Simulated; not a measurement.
# P, B3LYP: a self-consistent calculation at fixed positions

Program: an electronic-structure code (development build), plane waves with its own PAW datasets. The system is an isolated atom, molecule or cluster in a periodic box.

## Input

Lengths are in Å, energies in eV and positions fractional. Keys for the starting density, mixing and convergence are left out.

```yaml
crystal:
  lattice:
    - [10.588736, 0.0, 0.0]
    - [0.0, 10.588736, 0.0]
    - [0.0, 0.0, 10.588736]
  atoms:
    - { symbol: P, position: [0.5, 0.5, 0.5], spin: 2.0 }
kpoints:
  mp_grid: { grid: [1, 1, 1], shift: [0, 0, 0] }
magnetization:
  spin_polarized: true
scf:
  occupations: { method: gaussian, width: 0.1162 }
hamiltonian:
  pseudopotentials: { kind: paw }
  xc: b3lyp
basis:
  ecutwfc: 420
total_charge: -1
```

## Result

- Free energy: -759.5205 eV per cell, -759.5205 eV per atom (its zero depends on the PAW datasets)
- Energy extrapolated to zero smearing: -759.5205 eV per cell
- Valence electrons: 6
- k-points at the start of the run: 1
- Spin: collinear
- Total spin moment of the cell: about 2.0 μB

Electrons near each atom are the smooth valence density's integral over a sphere (radii in Å: P 1.39). The spheres may overlap, only waves up to 11 Å⁻¹ are summed, and the values aren't ionic charges. The spin moments are the program's own, from other spheres that don't overlap.

| Atom | Electrons | Spin moment, μB |
|---|---|---|
| P 1 | 3.91 | 2.00 |

Long-wave Fourier components of the smooth valence density, as its integral over the cell times exp(-iG·r), in electrons:

| h k l | d, Å | Re | Im |
|---|---|---|---|
| 0 0 1 | 10.589 | -5.30 | 0.00 |
| 0 1 0 | 10.589 | -5.30 | 0.00 |
| 1 0 0 | 10.589 | -5.28 | 0.00 |
| 0 1 1 | 7.487 | 4.63 | 0.00 |
| 0 1 -1 | 7.487 | 4.81 | 0.00 |
| 1 0 1 | 7.487 | 4.81 | 0.00 |
| 1 0 -1 | 7.487 | 4.59 | 0.00 |
| 1 1 0 | 7.487 | 4.81 | 0.00 |
| 1 -1 0 | 7.487 | 4.59 | 0.00 |
| 1 1 1 | 6.113 | -4.31 | 0.00 |
| 1 1 -1 | 6.113 | -4.28 | 0.00 |
| 1 -1 1 | 6.113 | -4.28 | 0.00 |
| 1 -1 -1 | 6.113 | -3.96 | 0.00 |
| 0 0 2 | 5.294 | 3.79 | 0.00 |

This state isn't known to be the ground state.
